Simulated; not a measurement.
# Ta2Cr4, a composed functional: a self-consistent calculation at fixed positions

Program: an electronic-structure code (development build), plane waves with its own PAW datasets. The cell is a known structure type with other elements put in, at an estimated volume. It was generated, and needn't be a real material.

## Input

Lengths are in Å, energies in eV and positions fractional. Keys for the starting density, mixing and convergence are left out.

```yaml
crystal:
  lattice:
    - [0.0, 3.518612, 3.518612]
    - [3.518612, 0.0, 3.518612]
    - [3.518612, 3.518612, 0.0]
  atoms:
    - { symbol: Ta, position: [0.0, 0.0, 0.0] }
    - { symbol: Ta, position: [0.25, 0.25, 0.25] }
    - { symbol: Cr, position: [0.625, 0.625, 0.625], spin: 3.0 }
    - { symbol: Cr, position: [0.125, 0.625, 0.625], spin: 3.0 }
    - { symbol: Cr, position: [0.625, 0.625, 0.125], spin: 3.0 }
    - { symbol: Cr, position: [0.625, 0.125, 0.625], spin: 3.0 }
kpoints:
  mp_grid: { grid: [5, 5, 5], shift: [0.0, 0.0, 0.0] }
magnetization:
  spin_polarized: true
scf:
  occupations: { method: fermi_dirac, width: 0.0172 }
hamiltonian:
  pseudopotentials: { kind: paw }
  xc: { exchange: r2scan, correlation: pbesol }
basis:
  ecutwfc: 500
```

## Result

- Free energy: -33457.6880 eV per cell, -5576.2813 eV per atom (its zero depends on the PAW datasets)
- Energy extrapolated to zero smearing: -33457.6853 eV per cell
- Valence electrons: 82
- k-points at the start of the run: 10
- Spin: collinear, with every site's spin moment under 0.01 μB

Electrons near each atom are the smooth valence density's integral over a sphere (radii in Å: Ta 1.40, Cr 1.40). The spheres may overlap, only waves up to 11 Å⁻¹ are summed, and the values aren't ionic charges.

| Atom | Electrons |
|---|---|
| Ta 1 | 11.10 |
| Ta 2 | 11.10 |
| Cr 3 | 13.83 |
| Cr 4 | 13.83 |
| Cr 5 | 13.83 |
| Cr 6 | 13.83 |

Long-wave Fourier components of the smooth valence density, as its integral over the cell times exp(-iG·r), in electrons:

| h k l | d, Å | Re | Im |
|---|---|---|---|
| 0 0 1 | 4.063 | -6.95 | 6.95 |
| 0 1 0 | 4.063 | -6.95 | 6.95 |
| 1 0 0 | 4.063 | -6.95 | 6.95 |
| 1 1 1 | 4.063 | -6.95 | -6.95 |
| 0 1 -1 | 2.488 | 10.1 | 0.00 |
| 1 0 -1 | 2.488 | 10.1 | 0.00 |
| 1 1 2 | 2.488 | 10.1 | 0.00 |
| 1 2 1 | 2.488 | 10.1 | 0.00 |
| 1 -1 0 | 2.488 | 10.1 | 0.00 |
| 2 1 1 | 2.488 | 10.1 | 0.00 |
| 0 1 2 | 2.122 | 13.6 | 13.6 |
| 0 2 1 | 2.122 | 13.6 | 13.6 |
| 1 0 2 | 2.122 | 13.6 | 13.6 |
| 1 1 -1 | 2.122 | 13.6 | -13.6 |

This state isn't known to be the ground state.
